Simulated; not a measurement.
# Ti2C2NbF6Li2, a composed functional: a self-consistent calculation at fixed positions

Program: an electronic-structure code (development build), plane waves with its own PAW datasets. The cell is a stack of two films. It was generated, and needn't be a real material.

## Input

Lengths are in Å, energies in eV and positions fractional. Keys for the starting density, mixing and convergence are left out.

```yaml
crystal:
  lattice:
    - [3.849055, -0.058853, 0.008035]
    - [1.975495, -3.428659, 0.010617]
    - [0.021613, -0.020498, 11.003929]
  atoms:
    - { symbol: Ti, position: [0.486827, 0.81393, 0.106574], spin: 1.0 }
    - { symbol: Ti, position: [0.230727, 0.42704, 0.227747], spin: 1.0 }
    - { symbol: C, position: [0.174848, 0.477139, 0.047517] }
    - { symbol: C, position: [0.843204, 0.161068, 0.163591] }
    - { symbol: Nb, position: [0.025151, 0.587665, 0.888932], spin: 1.0 }
    - { symbol: F, position: [0.668086, 0.97112, 0.40444] }
    - { symbol: F, position: [0.350741, 0.570563, 0.399617] }
    - { symbol: F, position: [0.056225, 0.171585, 0.402214] }
    - { symbol: F, position: [0.774681, 0.501958, 0.715236] }
    - { symbol: F, position: [0.396068, 0.246951, 0.726566] }
    - { symbol: F, position: [0.057809, 0.870676, 0.70074] }
    - { symbol: Li, position: [0.454202, 0.862408, 0.555627] }
    - { symbol: Li, position: [0.713733, 0.237819, 0.557173] }
kpoints:
  mp_grid: { grid: [5, 5, 2], shift: [0.5, 0.0, 0.0] }
magnetization:
  spin_polarized: true
scf:
  occupations: { method: gaussian, width: 0.0414 }
hamiltonian:
  pseudopotentials: { kind: paw }
  xc:
    exchange: { pbe: { weight: 1.0, kappa: 1.013, mu: 0.1788 } }
    correlation: pbe
basis:
  ecutwfc: 420
```

## Result

- Free energy: -15234.7536 eV per cell, -1171.9041 eV per atom (its zero depends on the PAW datasets)
- Energy extrapolated to zero smearing: -15234.7511 eV per cell
- Valence electrons: 93
- k-points at the start of the run: 26
- Spin: collinear
- Total spin moment of the cell: about 0.9 μB

Electrons near each atom are the smooth valence density's integral over a sphere (radii in Å: Ti 1.40, C 1.06, Nb 1.40, F 0.96, Li 1.40). The spheres may overlap, only waves up to 11 Å⁻¹ are summed, and the values aren't ionic charges. The spin moments are the program's own, from other spheres that don't overlap.

| Atom | Electrons | Spin moment, μB |
|---|---|---|
| Ti 1 | 11.20 | 0.45 |
| Ti 2 | 11.28 | 0.33 |
| C 3 | 4.10 | -0.02 |
| C 4 | 3.58 | -0.13 |
| Nb 5 | 11.33 | 0.05 |
| F 6 | 6.62 | -0.33 |
| F 7 | 6.65 | -0.23 |
| F 8 | 6.61 | -0.32 |
| F 9 | 6.66 | 0.20 |
| F 10 | 6.63 | 0.19 |
| F 11 | 6.65 | 0.18 |
| Li 12 | 2.91 | 0.00 |
| Li 13 | 3.08 | 0.00 |

Long-wave Fourier components of the smooth valence density, as its integral over the cell times exp(-iG·r), in electrons:

| h k l | d, Å | Re | Im |
|---|---|---|---|
| 0 0 1 | 11.004 | -1.19 | -4.86 |
| 0 0 2 | 5.502 | -11.5 | -0.58 |
| 0 0 3 | 3.668 | 2.10 | -23.1 |
| 0 1 0 | 3.398 | -8.85 | 1.65 |
| 1 1 0 | 3.393 | -7.54 | 7.65 |
| 1 0 0 | 3.306 | 1.62 | -9.95 |
| 0 1 1 | 3.250 | -11.7 | 5.48 |
| 1 1 1 | 3.247 | -11.0 | 0.40 |
| 0 1 -1 | 3.243 | -6.62 | 10.0 |
| 1 1 -1 | 3.237 | -9.66 | 0.65 |
| 1 0 1 | 3.167 | -4.66 | 4.15 |
| 1 0 -1 | 3.164 | 10.6 | -11.7 |
| 0 1 2 | 2.896 | 9.22 | 2.62 |
| 1 1 2 | 2.895 | -8.27 | -9.27 |

This state isn't known to be the ground state.
